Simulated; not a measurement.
# Sb3Ti2Cu, r2SCAN: a self-consistent calculation at fixed positions

Program: an electronic-structure code (development build), plane waves with its own PAW datasets. The cell is strained, with displaced atoms. It was generated, and needn't be a real material.

## Input

Lengths are in Å, energies in eV and positions fractional. Keys for the starting density, mixing and convergence are left out.

```yaml
crystal:
  lattice:
    - [3.896037, -0.025773, -0.078026]
    - [-0.025773, 3.721995, 0.123425]
    - [-0.171898, 0.271916, 8.663549]
  atoms:
    - { symbol: Sb, position: [0.029113, 0.517088, 0.36985] }
    - { symbol: Sb, position: [0.477404, 0.03579, 0.602637] }
    - { symbol: Ti, position: [0.947928, 0.525444, 0.742186] }
    - { symbol: Ti, position: [0.532886, 0.012059, 0.262307] }
    - { symbol: Sb, position: [0.537349, 0.484287, 0.027755] }
    - { symbol: Cu, position: [0.980165, 0.045316, 0.987374] }
kpoints:
  mp_grid: { grid: [5, 5, 2], shift: [0.0, 0.5, 0.0] }
magnetization:
  spin_polarized: false
scf:
  occupations: { method: fermi_dirac }
  lower_state_search: "off"
hamiltonian:
  pseudopotentials: { kind: paw }
  xc: r2scan
basis:
  ecutwfc: 500
```

## Result

- Free energy: -31138.4034 eV per cell, -5189.7339 eV per atom (its zero depends on the PAW datasets)
- Energy extrapolated to zero smearing: -31138.3136 eV per cell
- Valence electrons: 88
- k-points at the start of the run: 26
- Spin: not polarised

Electrons near each atom are the smooth valence density's integral over a sphere (radii in Å: Sb 1.40, Ti 1.40, Cu 1.40). The spheres may overlap, only waves up to 11 Å⁻¹ are summed, and the values aren't ionic charges.

| Atom | Electrons |
|---|---|
| Sb 1 | 13.22 |
| Sb 2 | 13.17 |
| Ti 3 | 10.61 |
| Ti 4 | 10.88 |
| Sb 5 | 13.31 |
| Cu 6 | 18.61 |

Long-wave Fourier components of the smooth valence density, as its integral over the cell times exp(-iG·r), in electrons:

| h k l | d, Å | Re | Im |
|---|---|---|---|
| 0 0 1 | 8.645 | 9.92 | -2.72 |
| 0 0 2 | 4.322 | 11.2 | -0.30 |
| 1 0 0 | 3.893 | 5.10 | 5.64 |
| 0 1 0 | 3.716 | 4.83 | -6.02 |
| 1 0 -1 | 3.603 | 8.39 | 0.99 |
| 1 0 1 | 3.499 | 6.02 | 11.7 |
| 0 1 1 | 3.496 | 4.23 | -4.30 |
| 0 1 -1 | 3.337 | 3.55 | -4.30 |
| 1 0 -2 | 2.951 | 2.59 | -20.7 |
| 0 1 2 | 2.912 | 6.10 | -15.8 |
| 0 0 3 | 2.882 | 33.7 | 1.57 |
| 1 0 2 | 2.838 | 4.30 | 19.5 |
| 0 1 -2 | 2.733 | 10.4 | 3.44 |
| 1 -1 0 | 2.704 | -7.65 | -1.63 |

This state isn't known to be the ground state.
